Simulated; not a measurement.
# SmSb, r2SCAN: a self-consistent calculation at fixed positions

Program: an electronic-structure code (development build), plane waves with its own PAW datasets. The cell is a known structure type with other elements put in, at an estimated volume. It was generated, and needn't be a real material.

## Input

Lengths are in Å, energies in eV and positions fractional. Keys for the starting density, mixing and convergence are left out.

```yaml
crystal:
  lattice:
    - [0.0, 3.174997, 3.174997]
    - [3.174997, 0.0, 3.174997]
    - [3.174997, 3.174997, 0.0]
  atoms:
    - { symbol: Sm, position: [0.0, 0.0, 0.0] }
    - { symbol: Sb, position: [0.5, 0.5, 0.5] }
kpoints:
  mp_grid: { grid: [5, 5, 5], shift: [0.0, 0.0, 0.0] }
magnetization:
  spin_polarized: false
scf:
  occupations: { method: fermi_dirac }
  lower_state_search: standard
hamiltonian:
  pseudopotentials: { kind: paw }
  xc: r2scan
basis:
  ecutwfc: 500
```

## Result

- Free energy: -14754.8194 eV per cell, -7377.4097 eV per atom (its zero depends on the PAW datasets)
- Energy extrapolated to zero smearing: -14754.7328 eV per cell
- Valence electrons: 31
- k-points at the start of the run: 63 (the crystal's symmetry wasn't imposed)
- Spin: not polarised

Electrons near each atom are the smooth valence density's integral over a sphere (radii in Å: Sm 1.40, Sb 1.40). The spheres may overlap, only waves up to 11 Å⁻¹ are summed, and the values aren't ionic charges.

| Atom | Electrons |
|---|---|
| Sm 1 | 13.62 |
| Sb 2 | 13.29 |

Long-wave Fourier components of the smooth valence density, as its integral over the cell times exp(-iG·r), in electrons:

| h k l | d, Å | Re | Im |
|---|---|---|---|
| 0 1 0 | 3.666 | -0.17 | 0.00 |
| 1 0 0 | 3.666 | -0.19 | 0.00 |
| 1 1 1 | 3.666 | -0.19 | 0.00 |
| 0 0 1 | 3.666 | -0.19 | 0.00 |
| 0 1 1 | 3.175 | 18.4 | 0.00 |
| 1 0 1 | 3.175 | 18.4 | 0.00 |
| 1 1 0 | 3.175 | 18.4 | 0.00 |
| 1 1 2 | 2.245 | 12.8 | 0.00 |
| 1 2 1 | 2.245 | 12.8 | 0.00 |
| 1 -1 0 | 2.245 | 12.8 | 0.00 |
| 2 1 1 | 2.245 | 12.8 | 0.00 |
| 0 1 -1 | 2.245 | 12.8 | 0.00 |
| 1 0 -1 | 2.245 | 12.8 | 0.00 |
| 1 2 0 | 1.915 | -0.72 | 0.00 |

This state isn't known to be the ground state.
